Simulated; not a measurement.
# MgZnAg2, a composed functional: a self-consistent calculation at fixed positions

Program: an electronic-structure code (development build), plane waves with its own PAW datasets. The cell is strained, with displaced atoms. It was generated, and needn't be a real material.

## Input

Lengths are in Å, energies in eV and positions fractional. Keys for the starting density, mixing and convergence are left out.

```yaml
crystal:
  lattice:
    - [0.014442, 3.20917, 3.231496]
    - [3.383962, -0.064144, 3.310081]
    - [3.368387, 3.272181, -0.048569]
  atoms:
    - { symbol: Mg, position: [0.99922, 0.016598, 0.991365] }
    - { symbol: Zn, position: [0.50489, 0.483828, 0.501509] }
    - { symbol: Ag, position: [0.252196, 0.257292, 0.271025] }
    - { symbol: Ag, position: [0.736278, 0.749403, 0.752778] }
kpoints:
  mp_grid: { grid: [5, 5, 5], shift: [0.5, 0.5, 0.5] }
magnetization:
  spin_polarized: false
scf:
  occupations: { method: fermi_dirac, width: 0.0114 }
  lower_state_search: "off"
hamiltonian:
  pseudopotentials: { kind: paw }
  xc:
    exchange: { pbe: { weight: 1.0, kappa: 1.029, mu: 0.2318 } }
    correlation: lda
basis:
  ecutwfc: 420
```

## Result

- Free energy: -20613.9521 eV per cell, -5153.4880 eV per atom (its zero depends on the PAW datasets)
- Energy extrapolated to zero smearing: -20613.9519 eV per cell
- Valence electrons: 60
- k-points at the start of the run: 63
- Spin: not polarised

Electrons near each atom are the smooth valence density's integral over a sphere (radii in Å: Mg 1.40, Zn 1.40, Ag 1.40). The spheres may overlap, only waves up to 11 Å⁻¹ are summed, and the values aren't ionic charges.

| Atom | Electrons |
|---|---|
| Mg 1 | 8.93 |
| Zn 2 | 11.15 |
| Ag 3 | 18.12 |
| Ag 4 | 18.10 |

Long-wave Fourier components of the smooth valence density, as its integral over the cell times exp(-iG·r), in electrons:

| h k l | d, Å | Re | Im |
|---|---|---|---|
| 0 1 0 | 3.885 | -2.41 | -1.78 |
| 0 0 1 | 3.862 | -3.38 | 0.65 |
| 1 1 1 | 3.784 | 2.17 | -1.16 |
| 1 0 0 | 3.762 | -3.12 | 0.27 |
| 0 1 1 | 3.369 | -10.8 | 3.08 |
| 1 1 0 | 3.293 | -10.7 | -0.52 |
| 1 0 1 | 3.271 | -10.5 | 1.12 |
| 0 1 -1 | 2.367 | 33.9 | 0.91 |
| 1 2 1 | 2.366 | 33.5 | -1.39 |
| 1 -1 0 | 2.347 | 33.6 | 0.89 |
| 1 1 2 | 2.347 | 33.2 | -2.24 |
| 1 0 -1 | 2.344 | 33.6 | 1.78 |
| 2 1 1 | 2.277 | 32.5 | -0.48 |
| 0 2 1 | 2.034 | 1.21 | -2.36 |

This state isn't known to be the ground state.
